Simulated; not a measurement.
# K4Ge4Ir2, PBE: a self-consistent calculation at fixed positions

Program: an electronic-structure code (development build), plane waves with its own PAW datasets. The cell is a known structure type with other elements put in, then strained and with its atoms displaced. It was generated, and needn't be a real material.

## Input

Lengths are in Å, energies in eV and positions fractional. Keys for the starting density, mixing and convergence are left out.

```yaml
crystal:
  lattice:
    - [6.885441, -0.040878, -0.05882]
    - [3.485622, -6.990319, -0.063468]
    - [0.051152, -0.028221, -5.780222]
  atoms:
    - { symbol: K, position: [0.414037, 0.188665, 0.749776] }
    - { symbol: K, position: [0.590546, 0.812324, 0.246554] }
    - { symbol: K, position: [0.79095, 0.422188, 0.747932] }
    - { symbol: K, position: [0.208163, 0.585303, 0.250014] }
    - { symbol: Ge, position: [0.271489, 0.786443, 0.761797] }
    - { symbol: Ge, position: [0.718949, 0.197026, 0.249042] }
    - { symbol: Ge, position: [0.077927, 0.202598, 0.269313] }
    - { symbol: Ge, position: [0.915, 0.784535, 0.769253] }
    - { symbol: Ir, position: [0.014476, 0.0091, 0.018583] }
    - { symbol: Ir, position: [0.997205, 0.015339, 0.502832] }
kpoints:
  mp_grid: { grid: [3, 3, 3], shift: [0.5, 0.0, 0.0] }
magnetization:
  spin_polarized: false
scf:
  occupations: { method: fermi_dirac }
  lower_state_search: "off"
hamiltonian:
  pseudopotentials: { kind: paw }
  xc: pbe
basis:
  ecutwfc: 420
```

## Result

- Free energy: -47200.9959 eV per cell, -4720.0996 eV per atom (its zero depends on the PAW datasets)
- Energy extrapolated to zero smearing: -47200.8760 eV per cell
- Valence electrons: 126
- k-points at the start of the run: 14
- Spin: not polarised

Electrons near each atom are the smooth valence density's integral over a sphere (radii in Å: K 1.40, Ge 1.40, Ir 1.40). The spheres may overlap, only waves up to 11 Å⁻¹ are summed, and the values aren't ionic charges.

| Atom | Electrons |
|---|---|
| K 1 | 7.84 |
| K 2 | 7.83 |
| K 3 | 7.89 |
| K 4 | 7.88 |
| Ge 5 | 13.20 |
| Ge 6 | 13.31 |
| Ge 7 | 13.51 |
| Ge 8 | 12.94 |
| Ir 9 | 16.22 |
| Ir 10 | 16.26 |

Long-wave Fourier components of the smooth valence density, as its integral over the cell times exp(-iG·r), in electrons:

| h k l | d, Å | Re | Im |
|---|---|---|---|
| 0 1 0 | 6.969 | 36.7 | -1.39 |
| 1 1 0 | 6.202 | 37.7 | -1.75 |
| 1 0 0 | 6.143 | 38.8 | -0.57 |
| 0 0 1 | 5.779 | 0.96 | -1.41 |
| 0 1 1 | 4.470 | -25.7 | 0.61 |
| 0 1 -1 | 4.428 | 26.0 | 7.76 |
| 1 1 1 | 4.271 | -6.79 | -0.51 |
| 1 0 1 | 4.233 | 4.89 | -1.81 |
| 1 1 -1 | 4.187 | 7.46 | 3.48 |
| 1 0 -1 | 4.186 | -5.72 | 0.20 |
| 1 2 0 | 3.873 | 11.0 | -4.69 |
| 1 -1 0 | 3.830 | 11.1 | 0.99 |
| 0 2 0 | 3.485 | -15.9 | -7.05 |
| 2 1 0 | 3.442 | 18.2 | -6.52 |

This state isn't known to be the ground state.
